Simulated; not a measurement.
# Co6Ti2, r2SCAN +U: a self-consistent calculation at fixed positions

Program: an electronic-structure code (development build), plane waves with its own PAW datasets. The cell matches entry 1523987 of the Crystallography Open Database, at 0.987 times its volume per atom.

## Input

Lengths are in Å, energies in eV and positions fractional. Keys for the starting density, mixing and convergence are left out.

```yaml
crystal:
  lattice:
    - [3.59818451, 3.59818451, 0.0]
    - [0.0, 3.59818451, 3.59818451]
    - [3.59818451, 0.0, 3.59818451]
  atoms:
    - { symbol: Co, position: [0.0, 0.5, 0.0], spin: 3.0 }
    - { symbol: Co, position: [0.5, 0.0, 0.5], spin: -3.0 }
    - { symbol: Co, position: [0.0, 0.0, 0.5], spin: 3.0 }
    - { symbol: Co, position: [0.5, 0.5, 0.0], spin: -3.0 }
    - { symbol: Co, position: [0.0, 0.5, 0.5], spin: 3.0 }
    - { symbol: Co, position: [0.5, 0.0, 0.0], spin: -3.0 }
    - { symbol: Ti, position: [0.0, 0.0, 0.0], spin: 1.0 }
    - { symbol: Ti, position: [0.5, 0.5, 0.5], spin: -1.0 }
kpoints:
  mp_grid: { grid: [4, 4, 4], shift: [0.0, 0.0, 0.0] }
magnetization:
  spin_polarized: true
scf:
  occupations: { method: fermi_dirac }
hamiltonian:
  pseudopotentials: { kind: paw }
  xc: r2scan
  hubbard:
    projectors: all-electron-ortho-atomic
    sites:
      - { species: Co, l: d, u_eff: 5.07 }
      - { species: Ti, l: d, u_eff: 6.23 }
basis:
  ecutwfc: 500
```

## Result

- Free energy: -35775.2418 eV per cell, -4471.9052 eV per atom (its zero depends on the PAW datasets)
- Energy extrapolated to zero smearing: -35775.2045 eV per cell
- Valence electrons: 126
- k-points at the start of the run: 36 (the crystal's symmetry wasn't imposed)
- Spin: collinear
- Total spin moment of the cell: about 6.3 μB

Electrons near each atom are the smooth valence density's integral over a sphere (radii in Å: Co 1.39, Ti 1.40). The spheres may overlap, only waves up to 11 Å⁻¹ are summed, and the values aren't ionic charges. The spin moments are the program's own, from other spheres that don't overlap.

| Atom | Electrons | Spin moment, μB |
|---|---|---|
| Co 1 | 16.97 | 1.77 |
| Co 2 | 16.97 | 1.76 |
| Co 3 | 16.96 | 1.76 |
| Co 4 | 16.97 | 1.77 |
| Co 5 | 16.97 | 1.77 |
| Co 6 | 16.97 | 1.76 |
| Ti 7 | 11.49 | -1.71 |
| Ti 8 | 11.47 | -1.68 |

Long-wave Fourier components of the smooth valence density, as its integral over the cell times exp(-iG·r), in electrons:

| h k l | d, Å | Re | Im |
|---|---|---|---|
| 0 1 1 | 3.598 | -10.7 | 0.00 |
| 1 0 1 | 3.598 | -10.7 | 0.00 |
| 1 1 0 | 3.598 | -10.7 | 0.00 |
| 0 1 -1 | 2.544 | -10.2 | 0.00 |
| 1 0 -1 | 2.544 | -10.2 | 0.00 |
| 1 1 2 | 2.544 | -10.2 | 0.00 |
| 1 -1 0 | 2.544 | -10.2 | 0.00 |
| 1 2 1 | 2.544 | -10.2 | 0.00 |
| 2 1 1 | 2.544 | -10.2 | 0.00 |
| 0 0 2 | 2.077 | 69.7 | 0.00 |
| 0 2 0 | 2.077 | 69.7 | 0.00 |
| 2 0 0 | 2.077 | 69.7 | 0.00 |
| 2 2 2 | 2.077 | 69.7 | 0.00 |
| 0 2 2 | 1.799 | 60.7 | 0.00 |

A later search on this cell and these settings reached a lower state, so the state above isn't the ground state.
